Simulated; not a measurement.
# O6Tl6F2C2, PBE: a self-consistent calculation at fixed positions

Program: an electronic-structure code (development build), plane waves with its own PAW datasets. The cell is strained, with displaced atoms. It was generated, and needn't be a real material.

## Input

Lengths are in Å, energies in eV and positions fractional. Keys for the starting density, mixing and convergence are left out.

```yaml
crystal:
  lattice:
    - [3.656357, 6.337401, 0.178113]
    - [-3.849914, 6.510969, 0.209717]
    - [-0.02554, 0.183671, 6.151115]
  atoms:
    - { symbol: O, position: [0.664894, 0.514184, 0.246863] }
    - { symbol: O, position: [0.325808, 0.490709, 0.754887] }
    - { symbol: O, position: [0.81749, 0.174869, 0.248849] }
    - { symbol: O, position: [0.195821, 0.819664, 0.75268] }
    - { symbol: O, position: [0.024184, 0.303259, 0.240646] }
    - { symbol: O, position: [0.981182, 0.702504, 0.752751] }
    - { symbol: Tl, position: [0.256618, 0.89897, 0.250067] }
    - { symbol: Tl, position: [0.744974, 0.098178, 0.745432] }
    - { symbol: Tl, position: [0.838751, 0.748131, 0.246161] }
    - { symbol: Tl, position: [0.157598, 0.249259, 0.746564] }
    - { symbol: F, position: [0.503181, 0.999402, 0.999646] }
    - { symbol: F, position: [0.506096, 0.995966, 0.505397] }
    - { symbol: C, position: [0.825841, 0.328186, 0.24849] }
    - { symbol: C, position: [0.165809, 0.680649, 0.75417] }
    - { symbol: Tl, position: [0.41311, 0.339633, 0.243227] }
    - { symbol: Tl, position: [0.593851, 0.665397, 0.749505] }
kpoints:
  mp_grid: { grid: [3, 3, 3], shift: [0.0, 0.5, 0.5] }
magnetization:
  spin_polarized: false
scf:
  occupations: { method: fermi_dirac }
  lower_state_search: "off"
hamiltonian:
  pseudopotentials: { kind: paw }
  xc: pbe
basis:
  ecutwfc: 420
```

## Result

- Free energy: -74187.2578 eV per cell, -4636.7036 eV per atom (its zero depends on the PAW datasets)
- Energy extrapolated to zero smearing: -74187.2578 eV per cell
- Valence electrons: 136
- k-points at the start of the run: 14
- Spin: not polarised

Electrons near each atom are the smooth valence density's integral over a sphere (radii in Å: O 0.95, Tl 1.40, F 0.96, C 1.06). The spheres may overlap, only waves up to 11 Å⁻¹ are summed, and the values aren't ionic charges.

| Atom | Electrons |
|---|---|
| O 1 | 5.87 |
| O 2 | 5.85 |
| O 3 | 6.08 |
| O 4 | 6.12 |
| O 5 | 5.80 |
| O 6 | 5.93 |
| Tl 7 | 11.13 |
| Tl 8 | 11.13 |
| Tl 9 | 11.13 |
| Tl 10 | 11.12 |
| F 11 | 6.64 |
| F 12 | 6.64 |
| C 13 | 6.01 |
| C 14 | 6.35 |
| Tl 15 | 11.14 |
| Tl 16 | 11.14 |

Long-wave Fourier components of the smooth valence density, as its integral over the cell times exp(-iG·r), in electrons:

| h k l | d, Å | Re | Im |
|---|---|---|---|
| 0 1 0 | 6.585 | 6.76 | 0.92 |
| 1 1 0 | 6.412 | -5.33 | -0.13 |
| 1 0 0 | 6.372 | -7.64 | 0.46 |
| 0 0 1 | 6.143 | 1.11 | 0.28 |
| 0 1 1 | 4.576 | -11.0 | 0.83 |
| 1 1 1 | 4.574 | -9.92 | -0.23 |
| 1 0 1 | 4.476 | 9.58 | -0.15 |
| 0 1 -1 | 4.412 | 9.30 | -0.88 |
| 1 0 -1 | 4.370 | -9.42 | -0.69 |
| 1 1 -1 | 4.309 | 9.74 | 0.91 |
| 1 2 0 | 3.776 | -1.34 | -0.35 |
| 1 -1 0 | 3.751 | -1.02 | 1.03 |
| 2 1 0 | 3.655 | 0.24 | -1.11 |
| 1 2 1 | 3.300 | -19.2 | -0.78 |

This state isn't known to be the ground state.
